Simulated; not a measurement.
# Cu2Bi4O8, a composed functional: a self-consistent calculation at fixed positions

Program: an electronic-structure code (development build), plane waves with its own PAW datasets. The cell is a slab in vacuum. It was generated, and needn't be a real material.

## Input

Lengths are in Å, energies in eV and positions fractional. Keys for the starting density, mixing and convergence are left out.

```yaml
crystal:
  lattice:
    - [6.850286, 0.0, 0.0]
    - [1.293939, 6.530361, 0.0]
    - [0.0, 0.0, 16.02867]
  atoms:
    - { symbol: Cu, position: [0.820837, 0.778997, 0.171432] }
    - { symbol: Cu, position: [0.005612, 0.982617, 0.027035] }
    - { symbol: Bi, position: [0.685749, 0.31388, 0.161723] }
    - { symbol: Bi, position: [0.480304, 0.812687, 0.016865] }
    - { symbol: Bi, position: [0.114053, 0.420128, 0.067146] }
    - { symbol: Bi, position: [0.283212, 0.939549, 0.210295] }
    - { symbol: O, position: [0.845702, 0.265584, 0.041243] }
    - { symbol: O, position: [0.415147, 0.614923, 0.245135] }
    - { symbol: O, position: [0.113582, 0.74818, 0.000541] }
    - { symbol: O, position: [0.18419, 0.066047, 0.081983] }
    - { symbol: O, position: [0.870556, 0.029014, 0.215651] }
    - { symbol: O, position: [0.574736, 0.950664, 0.142011] }
    - { symbol: O, position: [0.834761, 0.571827, 0.102767] }
    - { symbol: O, position: [0.109269, 0.665797, 0.188065] }
kpoints:
  mp_grid: { grid: [3, 3, 1], shift: [0.0, 0.0, 0.0] }
magnetization:
  spin_polarized: false
scf:
  occupations: { method: fermi_dirac, width: 0.0597 }
  lower_state_search: "off"
hamiltonian:
  pseudopotentials: { kind: paw }
  xc: { exchange: { rpw86: 0.22, b88: 0.78 }, correlation: lyp }
basis:
  ecutwfc: 420
```

## Result

- Free energy: -67563.7554 eV per cell, -4825.9825 eV per atom (its zero depends on the PAW datasets)
- Energy extrapolated to zero smearing: -67563.7023 eV per cell
- Valence electrons: 146
- k-points at the start of the run: 5
- Spin: not polarised

Electrons near each atom are the smooth valence density's integral over a sphere (radii in Å: Cu 1.40, Bi 1.40, O 0.95). The spheres may overlap, only waves up to 11 Å⁻¹ are summed, and the values aren't ionic charges.

| Atom | Electrons |
|---|---|
| Cu 1 | 19.50 |
| Cu 2 | 20.08 |
| Bi 3 | 12.60 |
| Bi 4 | 12.55 |
| Bi 5 | 12.75 |
| Bi 6 | 12.63 |
| O 7 | 5.61 |
| O 8 | 5.40 |
| O 9 | 5.67 |
| O 10 | 5.75 |
| O 11 | 5.56 |
| O 12 | 5.61 |
| O 13 | 5.75 |
| O 14 | 5.46 |

Long-wave Fourier components of the smooth valence density, as its integral over the cell times exp(-iG·r), in electrons:

| h k l | d, Å | Re | Im |
|---|---|---|---|
| 0 0 1 | 16.029 | 95.3 | -83.7 |
| 0 0 2 | 8.014 | 10.3 | -78.1 |
| 1 0 0 | 6.720 | 25.9 | 5.65 |
| 0 1 0 | 6.530 | 24.6 | 27.8 |
| 1 0 1 | 6.197 | 34.5 | -5.96 |
| 1 0 -1 | 6.197 | 15.2 | 10.4 |
| 0 1 1 | 6.048 | 33.8 | 3.34 |
| 0 1 -1 | 6.048 | 0.34 | 24.9 |
| 0 0 3 | 5.343 | -13.1 | -19.1 |
| 1 1 0 | 5.217 | 11.2 | -7.86 |
| 1 0 2 | 5.149 | 33.5 | -26.2 |
| 1 0 -2 | 5.149 | 4.12 | 6.18 |
| 0 1 2 | 5.062 | 13.1 | -13.3 |
| 0 1 -2 | 5.062 | -2.45 | 1.15 |

This state isn't known to be the ground state.
